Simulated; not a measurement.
# La2Se4V2Br2, r2SCAN: a self-consistent calculation at fixed positions

Program: an electronic-structure code (development build), plane waves with its own PAW datasets. The cell is a known structure type with other elements put in, then strained and with its atoms displaced. It was generated, and needn't be a real material.

## Input

Lengths are in Å, energies in eV and positions fractional. Keys for the starting density, mixing and convergence are left out.

```yaml
crystal:
  lattice:
    - [0.001327, 4.225716, -0.000571]
    - [6.412877, -2.110859, -0.008964]
    - [0.044242, 0.001248, -9.152073]
  atoms:
    - { symbol: La, position: [0.20406, 0.459042, 0.795387] }
    - { symbol: La, position: [0.775166, 0.540359, 0.214671] }
    - { symbol: Se, position: [0.921283, 0.891473, 0.81076] }
    - { symbol: Se, position: [0.055046, 0.101421, 0.189747] }
    - { symbol: Se, position: [0.662792, 0.28352, 0.528213] }
    - { symbol: Se, position: [0.399875, 0.756369, 0.480376] }
    - { symbol: V, position: [0.508949, 0.005793, 0.987898] }
    - { symbol: V, position: [0.95486, 0.002363, 0.493098] }
    - { symbol: Br, position: [0.65998, 0.322674, 0.9345] }
    - { symbol: Br, position: [0.359816, 0.655938, 0.055864] }
kpoints:
  mp_grid: { grid: [5, 3, 2], shift: [0.0, 0.5, 0.0] }
magnetization:
  spin_polarized: false
scf:
  occupations: { method: gaussian, width: 0.0349 }
  lower_state_search: "off"
hamiltonian:
  pseudopotentials: { kind: paw }
  xc: r2scan
basis:
  ecutwfc: 500
```

## Result

- Free energy: -45868.3898 eV per cell, -4586.8390 eV per atom (its zero depends on the PAW datasets)
- Energy extrapolated to zero smearing: -45868.3862 eV per cell
- Valence electrons: 126
- k-points at the start of the run: 16
- Spin: not polarised

Electrons near each atom are the smooth valence density's integral over a sphere (radii in Å: La 1.40, Se 1.40, V 1.40, Br 1.40). The spheres may overlap, only waves up to 11 Å⁻¹ are summed, and the values aren't ionic charges.

| Atom | Electrons |
|---|---|
| La 1 | 8.33 |
| La 2 | 8.24 |
| Se 3 | 15.01 |
| Se 4 | 14.99 |
| Se 5 | 15.02 |
| Se 6 | 15.05 |
| V 7 | 12.45 |
| V 8 | 11.72 |
| Br 9 | 6.81 |
| Br 10 | 6.61 |

Long-wave Fourier components of the smooth valence density, as its integral over the cell times exp(-iG·r), in electrons:

| h k l | d, Å | Re | Im |
|---|---|---|---|
| 0 0 1 | 9.152 | -2.37 | 1.43 |
| 0 1 0 | 6.413 | 21.7 | -0.21 |
| 0 1 1 | 5.268 | -2.65 | -1.21 |
| 0 1 -1 | 5.237 | 6.91 | -0.34 |
| 0 0 2 | 4.576 | 22.1 | 2.36 |
| 1 0 0 | 4.014 | 3.36 | 8.99 |
| 1 -1 0 | 4.013 | 3.91 | 6.11 |
| 0 1 2 | 3.736 | -2.63 | 2.55 |
| 0 1 -2 | 3.714 | 20.4 | -2.76 |
| 1 0 1 | 3.679 | -1.85 | -5.79 |
| 1 -1 -1 | 3.677 | 3.43 | 0.01 |
| 1 0 -1 | 3.673 | 6.76 | -3.71 |
| 1 -1 1 | 3.673 | 4.55 | -5.16 |
| 0 2 0 | 3.207 | 5.88 | 4.59 |

This state isn't known to be the ground state.
